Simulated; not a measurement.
# Au4Yb2In2, PBE: a self-consistent calculation at fixed positions

Program: an electronic-structure code (development build), plane waves with its own PAW datasets. The cell is a crystal's, with a point defect. It was generated, and needn't be a real material.

## Input

Lengths are in Å, energies in eV and positions fractional. Keys for the starting density, mixing and convergence are left out.

```yaml
crystal:
  lattice:
    - [-3.207109, -0.026397, 3.285384]
    - [3.500176, -0.028425, 3.578451]
    - [-0.002028, 6.869693, -0.054822]
  atoms:
    - { symbol: Au, position: [0.0002, 0.495708, 0.242501] }
    - { symbol: Au, position: [0.504674, 0.999981, 0.754475] }
    - { symbol: Yb, position: [0.988318, 0.506285, 0.747852] }
    - { symbol: Au, position: [0.500557, 0.993679, 0.252829] }
    - { symbol: In, position: [0.004998, 0.994165, 0.998827] }
    - { symbol: In, position: [0.507324, 0.495954, 0.502378] }
    - { symbol: Au, position: [0.014787, 0.995023, 0.51069] }
    - { symbol: Yb, position: [0.506318, 0.499989, 0.000179] }
kpoints:
  mp_grid: { grid: [4, 4, 3], shift: [0.0, 0.5, 0.5] }
magnetization:
  spin_polarized: false
scf:
  occupations: { method: fermi_dirac }
  lower_state_search: "off"
hamiltonian:
  pseudopotentials: { kind: paw }
  xc: pbe
basis:
  ecutwfc: 420
```

## Result

- Free energy: -91385.1111 eV per cell, -11423.1389 eV per atom (its zero depends on the PAW datasets)
- Energy extrapolated to zero smearing: -91385.0002 eV per cell
- Valence electrons: 150
- k-points at the start of the run: 24
- Spin: not polarised

Electrons near each atom are the smooth valence density's integral over a sphere (radii in Å: Au 1.40, Yb 1.40, In 1.40). The spheres may overlap, only waves up to 11 Å⁻¹ are summed, and the values aren't ionic charges.

| Atom | Electrons |
|---|---|
| Au 1 | 17.88 |
| Au 2 | 17.91 |
| Yb 3 | 22.30 |
| Au 4 | 17.84 |
| In 5 | 11.58 |
| In 6 | 11.57 |
| Au 7 | 17.83 |
| Yb 8 | 22.27 |

Long-wave Fourier components of the smooth valence density, as the integral over the cell of the density times exp(-iG·r), in electrons:

| h k l | d, Å | Re | Im |
|---|---|---|---|
| 0 0 1 | 6.869 | 5.48 | 6.14 |
| 0 1 0 | 5.004 | -9.31 | 1.63 |
| 1 0 0 | 4.590 | -0.06 | 1.48 |
| 0 1 -1 | 4.067 | -14.4 | 3.80 |
| 0 1 1 | 4.023 | -15.5 | -3.61 |
| 1 0 -1 | 3.836 | -12.4 | -4.15 |
| 1 0 1 | 3.797 | -15.7 | 6.78 |
| 0 0 2 | 3.434 | -9.26 | -2.54 |
| 1 1 0 | 3.422 | -9.24 | -2.67 |
| 1 -1 0 | 3.344 | -9.11 | -4.13 |
| 1 1 -1 | 3.083 | 4.68 | 3.96 |
| 1 1 1 | 3.044 | 3.74 | -3.39 |
| 1 -1 -1 | 3.007 | 1.81 | 4.48 |
| 1 -1 1 | 3.006 | 6.75 | -2.74 |

This state isn't known to be the ground state.
